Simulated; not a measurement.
# In3Sm, PBE with spin-orbit coupling: a self-consistent calculation at fixed positions

Program: an electronic-structure code (development build), plane waves with its own PAW datasets. The cell is a known structure type with other elements put in, at an estimated volume. It was generated, and needn't be a real material.

## Input

Lengths are in Å, energies in eV and positions fractional. Keys for the starting density, mixing and convergence are left out.

```yaml
crystal:
  lattice:
    - [4.602814, 0.0, 0.0]
    - [0.0, 4.602814, 0.0]
    - [0.0, 0.0, 4.602814]
  atoms:
    - { symbol: In, position: [0.0, 0.5, 0.5] }
    - { symbol: In, position: [0.5, 0.0, 0.5] }
    - { symbol: In, position: [0.5, 0.5, 0.0] }
    - { symbol: Sm, position: [0.0, 0.0, 0.0], spin: 5, spin_axis: [-0.84822, -0.47635, -0.23154] }
kpoints:
  mp_grid: { grid: [4, 4, 4], shift: [0.0, 0.0, 0.0] }
magnetization:
  noncollinear: true
  spin_orbit: true
scf:
  occupations: { method: fermi_dirac }
hamiltonian:
  pseudopotentials: { kind: paw_fr }
  xc: pbe
basis:
  ecutwfc: 420
```

## Result

- Free energy: -25054.1317 eV per cell, -6263.5329 eV per atom (its zero depends on the PAW datasets)
- Energy extrapolated to zero smearing: -25053.9963 eV per cell
- Valence electrons: 55
- k-points at the start of the run: 36
- Spin: spinor wavefunctions
- Total spin moment of the cell: about (-4.0, -4.0, 0.1) μB

Electrons near each atom are the smooth valence density's integral over a sphere (radii in Å: In 1.40, Sm 1.40). The spheres may overlap, only waves up to 11 Å⁻¹ are summed, and the values aren't ionic charges. The spin moments are the program's own, under a smooth weight round each atom that overlaps its neighbours', so an atom can show some of a neighbour's spin and they needn't add up to the total.

| Atom | Electrons | Spin moment (x, y, z), μB |
|---|---|---|
| In 1 | 11.50 | 0.00, 0.00, 0.00 |
| In 2 | 11.50 | 0.00, 0.00, 0.00 |
| In 3 | 11.50 | 0.00, 0.00, 0.00 |
| Sm 4 | 13.82 | -3.64, -3.68, 0.05 |

Long-wave Fourier components of the smooth valence density, as its integral over the cell times exp(-iG·r), in electrons:

| h k l | d, Å | Re | Im |
|---|---|---|---|
| 0 0 1 | 4.603 | 1.91 | 0.00 |
| 0 1 0 | 4.603 | 1.91 | 0.00 |
| 1 0 0 | 4.603 | 1.91 | 0.00 |
| 0 1 1 | 3.255 | 1.23 | 0.00 |
| 0 1 -1 | 3.255 | 1.23 | 0.00 |
| 1 0 1 | 3.255 | 1.23 | 0.00 |
| 1 0 -1 | 3.255 | 1.23 | 0.00 |
| 1 1 0 | 3.255 | 1.23 | 0.00 |
| 1 -1 0 | 3.255 | 1.24 | 0.00 |
| 1 1 1 | 2.657 | 27.7 | 0.00 |
| 1 1 -1 | 2.657 | 27.7 | 0.00 |
| 1 -1 1 | 2.657 | 27.7 | 0.00 |
| 1 -1 -1 | 2.657 | 27.7 | 0.00 |
| 0 0 2 | 2.301 | 23.5 | 0.00 |

This state isn't known to be the ground state. An open f shell has many self-consistent states, and a run often ends in a higher one.
